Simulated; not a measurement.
# Ag2Nd2, PBE: a self-consistent calculation at fixed positions

Program: an electronic-structure code (development build), plane waves with its own PAW datasets. The cell matches entry 1509479 of the Crystallography Open Database, at 1.022 times its volume per atom.

## Input

Lengths are in Å, energies in eV and positions fractional. Keys for the starting density, mixing and convergence are left out.

```yaml
crystal:
  lattice:
    - [3.75720929, 3.75720929, 0.0]
    - [0.0, 3.75720929, 3.75720929]
    - [3.75720929, 0.0, 3.75720929]
  atoms:
    - { symbol: Ag, position: [0.0, 0.0, 0.0], spin: 0.0 }
    - { symbol: Ag, position: [0.5, 0.5, 0.5], spin: 0.0 }
    - { symbol: Nd, position: [0.25, 0.25, 0.25], spin: 3.0 }
    - { symbol: Nd, position: [0.75, 0.75, 0.75], spin: 3.0 }
kpoints:
  mp_grid: { grid: [4, 4, 4], shift: [0.0, 0.0, 0.0] }
magnetization:
  spin_polarized: true
scf:
  occupations: { method: fermi_dirac, width: 0.0571 }
hamiltonian:
  pseudopotentials: { kind: paw }
  xc: pbe
basis:
  ecutwfc: 420
```

## Result

- Free energy: -29844.1534 eV per cell, -7461.0383 eV per atom (its zero depends on the PAW datasets)
- Energy extrapolated to zero smearing: -29844.1084 eV per cell
- Valence electrons: 66
- k-points at the start of the run: 36 (the crystal's symmetry wasn't imposed)
- Spin: collinear
- Total spin moment of the cell: about 7.4 μB

Electrons near each atom are the smooth valence density's integral over a sphere (radii in Å: Ag 1.40, Nd 1.40). The spheres may overlap, only waves up to 11 Å⁻¹ are summed, and the values aren't ionic charges. The spin moments are the program's own, from other spheres that don't overlap.

| Atom | Electrons | Spin moment, μB |
|---|---|---|
| Ag 1 | 18.09 | 0.04 |
| Ag 2 | 18.09 | 0.04 |
| Nd 3 | 11.53 | 3.47 |
| Nd 4 | 11.53 | 3.47 |

Long-wave Fourier components of the smooth valence density, as its integral over the cell times exp(-iG·r), in electrons:

| h k l | d, Å | Re | Im |
|---|---|---|---|
| 1 1 0 | 3.757 | 12.4 | 0.00 |
| 0 1 1 | 3.757 | 12.4 | 0.00 |
| 1 0 1 | 3.757 | 12.4 | 0.00 |
| 1 2 1 | 2.657 | 34.0 | 0.00 |
| 2 1 1 | 2.657 | 34.0 | 0.00 |
| 0 1 -1 | 2.657 | 34.0 | 0.00 |
| 1 0 -1 | 2.657 | 34.0 | 0.00 |
| 1 -1 0 | 2.657 | 34.0 | 0.00 |
| 1 1 2 | 2.657 | 34.0 | 0.00 |
| 0 2 0 | 2.169 | 10.4 | 0.00 |
| 2 0 0 | 2.169 | 10.4 | 0.00 |
| 2 2 2 | 2.169 | 10.4 | 0.00 |
| 0 0 2 | 2.169 | 10.4 | 0.00 |
| 2 2 0 | 1.879 | 20.6 | 0.00 |

This state isn't known to be the ground state. An open f shell has many self-consistent states, and a run often ends in a higher one.
